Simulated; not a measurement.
# CmO2, a composed functional: a self-consistent calculation at fixed positions

Program: an electronic-structure code (development build), plane waves with its own PAW datasets. The cell is strained, with displaced atoms. It was generated, and needn't be a real material.

## Input

Lengths are in Å, energies in eV and positions fractional. Keys for the starting density, mixing and convergence are left out.

```yaml
crystal:
  lattice:
    - [0.039065, 2.876928, 2.821763]
    - [2.713898, 0.084076, 2.776752]
    - [2.699274, 2.817293, 0.0987]
  atoms:
    - { symbol: Cm, position: [0.978187, 0.974127, 0.048287] }
    - { symbol: O, position: [0.309876, 0.247867, 0.251888] }
    - { symbol: O, position: [0.721875, 0.786844, 0.737046] }
kpoints:
  mp_grid: { grid: [6, 6, 6], shift: [0.5, 0.5, 0.0] }
magnetization:
  spin_polarized: true
scf:
  occupations: { method: fermi_dirac }
hamiltonian:
  pseudopotentials: { kind: paw }
  xc: { exchange: { rpbe: 0.46, b88: 0.54 }, correlation: pbe }
basis:
  ecutwfc: 420
```

## Result

- Free energy: -17375.3335 eV per cell, -5791.7778 eV per atom (its zero depends on the PAW datasets)
- Energy extrapolated to zero smearing: -17375.3016 eV per cell
- Valence electrons: 30
- k-points at the start of the run: 108
- Spin: collinear
- Total spin moment of the cell: about 6.0 μB

Electrons near each atom are the smooth valence density's integral over a sphere (radii in Å: Cm 1.40, O 0.95). The spheres may overlap, only waves up to 11 Å⁻¹ are summed, and the values aren't ionic charges. The spin moments are the program's own, from other spheres that don't overlap.

| Atom | Electrons | Spin moment, μB |
|---|---|---|
| Cm 1 | 15.51 | 5.56 |
| O 2 | 5.68 | -0.13 |
| O 3 | 5.67 | -0.13 |

Long-wave Fourier components of the smooth valence density, as the integral over the cell of the density times exp(-iG·r), in electrons:

| h k l | d, Å | Re | Im |
|---|---|---|---|
| 1 1 1 | 3.255 | 12.2 | -0.38 |
| 1 0 0 | 3.192 | 7.50 | 1.62 |
| 0 1 0 | 3.128 | 11.0 | 1.47 |
| 0 0 1 | 3.105 | 9.00 | -2.94 |
| 1 0 1 | 2.802 | 0.55 | -0.93 |
| 1 1 0 | 2.747 | 0.06 | 4.32 |
| 0 1 1 | 2.687 | 0.05 | -0.57 |
| 2 1 1 | 2.014 | 10.7 | -0.74 |
| 1 1 2 | 1.947 | 10.5 | -2.32 |
| 1 2 1 | 1.940 | 10.5 | -0.79 |
| 1 -1 0 | 1.931 | 10.4 | -0.09 |
| 0 1 -1 | 1.913 | 9.95 | 1.42 |
| 1 0 -1 | 1.902 | 9.88 | 1.33 |
| 2 1 2 | 1.712 | 1.53 | -0.10 |

This state isn't known to be the ground state. An open f shell has many self-consistent states, and a run often ends in a higher one.
